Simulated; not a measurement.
# B6Pb2TeHf, r2SCAN with spin-orbit coupling: a self-consistent calculation at fixed positions

Program: an electronic-structure code (development build), plane waves with its own PAW datasets. The cell is a known structure type with other elements put in, at an estimated volume. It was generated, and needn't be a real material.

## Input

Lengths are in Å, energies in eV and positions fractional. Keys for the starting density, mixing and convergence are left out.

```yaml
crystal:
  lattice:
    - [0.0, 3.946163, 3.946163]
    - [3.946163, 0.0, 3.946163]
    - [3.946163, 3.946163, 0.0]
  atoms:
    - { symbol: B, position: [0.7393, 0.2607, 0.2607] }
    - { symbol: B, position: [0.2607, 0.7393, 0.2607] }
    - { symbol: B, position: [0.2607, 0.7393, 0.7393] }
    - { symbol: B, position: [0.7393, 0.2607, 0.7393] }
    - { symbol: B, position: [0.2607, 0.2607, 0.7393] }
    - { symbol: B, position: [0.7393, 0.7393, 0.2607] }
    - { symbol: Pb, position: [0.25, 0.25, 0.25] }
    - { symbol: Pb, position: [0.75, 0.75, 0.75] }
    - { symbol: Te, position: [0.5, 0.5, 0.5] }
    - { symbol: Hf, position: [0.0, 0.0, 0.0] }
kpoints:
  mp_grid: { grid: [4, 4, 4], shift: [0.0, 0.0, 0.0] }
magnetization:
  noncollinear: true
  spin_orbit: true
scf:
  occupations: { method: fermi_dirac }
hamiltonian:
  pseudopotentials: { kind: paw_fr }
  xc: r2scan
basis:
  ecutwfc: 500
```

## Result

- Free energy: -47377.0498 eV per cell, -4737.7050 eV per atom (its zero depends on the PAW datasets)
- Energy extrapolated to zero smearing: -47376.9777 eV per cell
- Valence electrons: 88
- k-points at the start of the run: 8
- Spin: spinor wavefunctions, with every site's spin moment under 0.01 μB

Electrons near each atom are the smooth valence density's integral over a sphere (radii in Å: B 1.15, Pb 1.40, Te 1.40, Hf 1.40). The spheres may overlap, only waves up to 11 Å⁻¹ are summed, and the values aren't ionic charges.

| Atom | Electrons |
|---|---|
| B 1 | 3.16 |
| B 2 | 3.16 |
| B 3 | 3.16 |
| B 4 | 3.16 |
| B 5 | 3.16 |
| B 6 | 3.16 |
| Pb 7 | 12.12 |
| Pb 8 | 12.12 |
| Te 9 | 16.18 |
| Hf 10 | 25.39 |

Long-wave Fourier components of the smooth valence density, as its integral over the cell times exp(-iG·r), in electrons:

| h k l | d, Å | Re | Im |
|---|---|---|---|
| 0 1 0 | 4.557 | 8.49 | 0.00 |
| 1 0 0 | 4.557 | 8.49 | 0.00 |
| 1 1 1 | 4.557 | 8.49 | 0.00 |
| 0 0 1 | 4.557 | 8.49 | 0.00 |
| 0 1 1 | 3.946 | 16.7 | 0.00 |
| 1 0 1 | 3.946 | 16.7 | 0.00 |
| 1 1 0 | 3.946 | 16.7 | 0.00 |
| 1 1 2 | 2.790 | 36.9 | 0.00 |
| 1 2 1 | 2.790 | 36.9 | 0.00 |
| 1 -1 0 | 2.790 | 36.9 | 0.00 |
| 2 1 1 | 2.790 | 36.9 | 0.00 |
| 0 1 -1 | 2.790 | 36.9 | 0.00 |
| 1 0 -1 | 2.790 | 36.9 | 0.00 |
| 1 2 0 | 2.380 | 7.19 | 0.00 |

This state isn't known to be the ground state.
